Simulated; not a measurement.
# LaBi2O4I, PBE: a self-consistent calculation at fixed positions

Program: an electronic-structure code (development build), plane waves with its own PAW datasets. The cell is strained, with displaced atoms. It was generated, and needn't be a real material.

## Input

Lengths are in Å, energies in eV and positions fractional. Keys for the starting density, mixing and convergence are left out.

```yaml
crystal:
  lattice:
    - [3.991192, -0.058473, 0.036206]
    - [-0.058473, 4.07966, 0.017611]
    - [0.087379, 0.042503, 9.768228]
  atoms:
    - { symbol: La, position: [0.012379, 0.005624, 0.99732] }
    - { symbol: Bi, position: [0.499006, 0.510494, 0.735451] }
    - { symbol: Bi, position: [0.502045, 0.508664, 0.274503] }
    - { symbol: O, position: [0.49875, 0.995176, 0.838614] }
    - { symbol: O, position: [0.007631, 0.492894, 0.84772] }
    - { symbol: O, position: [0.502589, 0.002197, 0.14129] }
    - { symbol: O, position: [0.993529, 0.506824, 0.161637] }
    - { symbol: I, position: [0.996786, 0.025735, 0.497651] }
kpoints:
  mp_grid: { grid: [5, 5, 2], shift: [0.5, 0.5, 0.5] }
magnetization:
  spin_polarized: false
scf:
  occupations: { method: gaussian, width: 0.1708 }
  lower_state_search: "off"
hamiltonian:
  pseudopotentials: { kind: paw }
  xc: pbe
basis:
  ecutwfc: 420
```

## Result

- Free energy: -40830.7570 eV per cell, -5103.8446 eV per atom (its zero depends on the PAW datasets)
- Energy extrapolated to zero smearing: -40830.7570 eV per cell
- Valence electrons: 82
- k-points at the start of the run: 25
- Spin: not polarised

Electrons near each atom are the smooth valence density's integral over a sphere (radii in Å: La 1.40, Bi 1.40, O 0.95, I 1.40). The spheres may overlap, only waves up to 11 Å⁻¹ are summed, and the values aren't ionic charges.

| Atom | Electrons |
|---|---|
| La 1 | 8.23 |
| Bi 2 | 12.67 |
| Bi 3 | 12.59 |
| O 4 | 5.66 |
| O 5 | 5.66 |
| O 6 | 5.62 |
| O 7 | 5.63 |
| I 8 | 15.11 |

Long-wave Fourier components of the smooth valence density, as the integral over the cell of the density times exp(-iG·r), in electrons:

| h k l | d, Å | Re | Im |
|---|---|---|---|
| 0 0 1 | 9.767 | 3.66 | 0.26 |
| 0 0 2 | 4.883 | -8.75 | 1.77 |
| 0 1 0 | 4.078 | -1.49 | -0.96 |
| 1 0 0 | 3.990 | -1.42 | -0.14 |
| 0 1 1 | 3.776 | -3.42 | 2.03 |
| 0 1 -1 | 3.751 | -3.53 | 1.22 |
| 1 0 1 | 3.717 | -3.60 | -1.39 |
| 1 0 -1 | 3.670 | -4.88 | 0.04 |
| 0 0 3 | 3.256 | -18.4 | -1.74 |
| 0 1 2 | 3.144 | 31.5 | -3.98 |
| 1 0 2 | 3.118 | 30.4 | -0.10 |
| 0 1 -2 | 3.116 | 30.8 | -1.72 |
| 1 0 -2 | 3.062 | 28.9 | -0.26 |
| 1 -1 0 | 2.894 | 10.8 | 2.61 |

This state isn't known to be the ground state.
